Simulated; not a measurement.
# La2O2F2, PBE with spin-orbit coupling: a self-consistent calculation at fixed positions

Program: an electronic-structure code (development build), plane waves with its own PAW datasets. The cell matches entry 9009072 of the Crystallography Open Database, at 1.013 times its volume per atom.

## Input

Lengths are in Å, energies in eV and positions fractional. Keys for the starting density, mixing and convergence are left out.

```yaml
crystal:
  lattice:
    - [4.108192, 0.0, 0.0]
    - [0.0, 4.108192, 0.0]
    - [0.0, 0.0, 5.876593]
  atoms:
    - { symbol: La, position: [0.0, 0.5, 0.778] }
    - { symbol: La, position: [0.5, 0.0, 0.222] }
    - { symbol: O, position: [0.0, 0.0, 0.5] }
    - { symbol: O, position: [0.5, 0.5, 0.5] }
    - { symbol: F, position: [0.0, 0.0, 0.0] }
    - { symbol: F, position: [0.5, 0.5, 0.0] }
kpoints:
  mp_grid: { grid: [5, 5, 3], shift: [0.0, 0.0, 0.0] }
magnetization:
  noncollinear: true
  spin_orbit: true
scf:
  occupations: { method: fermi_dirac }
hamiltonian:
  pseudopotentials: { kind: paw_fr }
  xc: pbe
basis:
  ecutwfc: 420
```

## Result

- Free energy: -15271.8705 eV per cell, -2545.3118 eV per atom (its zero depends on the PAW datasets)
- Energy extrapolated to zero smearing: -15271.8705 eV per cell
- Valence electrons: 48
- k-points at the start of the run: 12
- Spin: spinor wavefunctions, with every site's spin moment under 0.01 μB

Electrons near each atom are the smooth valence density's integral over a sphere (radii in Å: La 1.40, O 0.95, F 0.96). The spheres may overlap, only waves up to 11 Å⁻¹ are summed, and the values aren't ionic charges.

| Atom | Electrons |
|---|---|
| La 1 | 8.17 |
| La 2 | 8.17 |
| O 3 | 5.55 |
| O 4 | 5.55 |
| F 5 | 6.77 |
| F 6 | 6.77 |

Long-wave Fourier components of the smooth valence density, as its integral over the cell times exp(-iG·r), in electrons:

| h k l | d, Å | Re | Im |
|---|---|---|---|
| 0 0 1 | 5.877 | 4.18 | 0.00 |
| 0 1 1 | 3.367 | 0.00 | -9.55 |
| 0 1 -1 | 3.367 | 0.00 | 9.55 |
| 1 0 1 | 3.367 | 0.00 | 9.55 |
| 1 0 -1 | 3.367 | 0.00 | -9.55 |
| 0 0 2 | 2.938 | 12.6 | 0.00 |
| 1 1 0 | 2.905 | 12.1 | 0.00 |
| 1 -1 0 | 2.905 | 12.1 | 0.00 |
| 1 1 1 | 2.604 | 0.84 | 0.00 |
| 1 1 -1 | 2.604 | 0.84 | 0.00 |
| 1 -1 1 | 2.604 | 0.84 | 0.00 |
| 1 -1 -1 | 2.604 | 0.84 | 0.00 |
| 0 1 2 | 2.390 | 0.00 | -2.00 |
| 0 1 -2 | 2.390 | 0.00 | 2.00 |

This state isn't known to be the ground state.
